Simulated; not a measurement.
# Y2S4Ni2, r2SCAN +U: a self-consistent calculation at fixed positions

Program: an electronic-structure code (development build), plane waves with its own PAW datasets. The cell is a known structure type with other elements put in, then strained and with its atoms displaced. It was generated, and needn't be a real material.

## Input

Lengths are in Å, energies in eV and positions fractional. Keys for the starting density, mixing and convergence are left out.

```yaml
crystal:
  lattice:
    - [1.845971, 3.496371, 0.048511]
    - [-2.055464, 3.617323, -0.01052]
    - [0.190217, 0.07068, 13.090254]
  atoms:
    - { symbol: "Y", position: [0.002584, 0.975095, 0.012547] }
    - { symbol: "Y", position: [0.953632, 0.018566, 0.504897] }
    - { symbol: S, position: [0.319239, 0.346871, 0.086042] }
    - { symbol: S, position: [0.749593, 0.655859, 0.580818] }
    - { symbol: S, position: [0.341355, 0.308498, 0.40905] }
    - { symbol: S, position: [0.661318, 0.649079, 0.907891] }
    - { symbol: Ni, position: [0.320909, 0.307535, 0.236168], spin: 2.0 }
    - { symbol: Ni, position: [0.671925, 0.654144, 0.748912], spin: -2.0 }
kpoints:
  mp_grid: { grid: [5, 5, 2], shift: [0.5, 0.5, 0.5] }
magnetization:
  spin_polarized: true
scf:
  occupations: { method: fermi_dirac }
hamiltonian:
  pseudopotentials: { kind: paw }
  xc: r2scan
  hubbard:
    projectors: all-electron-ortho-atomic
    sites: [{ species: Ni, l: d, u_eff: 5.37 }]
basis:
  ecutwfc: 500
```

## Result

- Free energy: -23039.1509 eV per cell, -2879.8939 eV per atom (its zero depends on the PAW datasets)
- Energy extrapolated to zero smearing: -23039.1509 eV per cell
- Valence electrons: 82
- k-points at the start of the run: 25
- Spin: collinear
- Total spin moment of the cell: about 0.0 μB

Electrons near each atom are the smooth valence density's integral over a sphere (radii in Å: Y 1.40, S 1.32, Ni 1.38). The spheres may overlap, only waves up to 11 Å⁻¹ are summed, and the values aren't ionic charges. The spin moments are the program's own, from other spheres that don't overlap.

| Atom | Electrons | Spin moment, μB |
|---|---|---|
| Y 1 | 9.12 | 0.00 |
| Y 2 | 9.22 | 0.00 |
| S 3 | 5.95 | -0.01 |
| S 4 | 5.74 | 0.01 |
| S 5 | 5.59 | -0.01 |
| S 6 | 5.65 | 0.01 |
| Ni 7 | 17.63 | 0.95 |
| Ni 8 | 17.51 | -0.97 |

Long-wave Fourier components of the smooth valence density, as its integral over the cell times exp(-iG·r), in electrons:

| h k l | d, Å | Re | Im |
|---|---|---|---|
| 0 0 1 | 13.085 | 1.26 | -0.55 |
| 0 0 2 | 6.543 | -6.03 | -4.50 |
| 0 0 3 | 4.362 | -4.37 | -1.58 |
| 1 1 0 | 3.552 | -12.4 | 0.21 |
| 0 1 0 | 3.506 | -8.28 | -1.77 |
| 1 1 1 | 3.438 | 29.5 | 2.92 |
| 1 1 -1 | 3.417 | -27.8 | -2.83 |
| 0 1 -1 | 3.405 | 29.8 | 4.15 |
| 0 1 1 | 3.369 | -31.8 | -3.22 |
| 1 0 0 | 3.331 | -6.21 | 1.66 |
| 0 0 4 | 3.271 | 31.3 | 1.92 |
| 1 0 1 | 3.253 | -32.2 | -3.89 |
| 1 0 -1 | 3.204 | 29.2 | -3.52 |
| 1 1 2 | 3.137 | 26.5 | 5.80 |

This state isn't known to be the ground state.
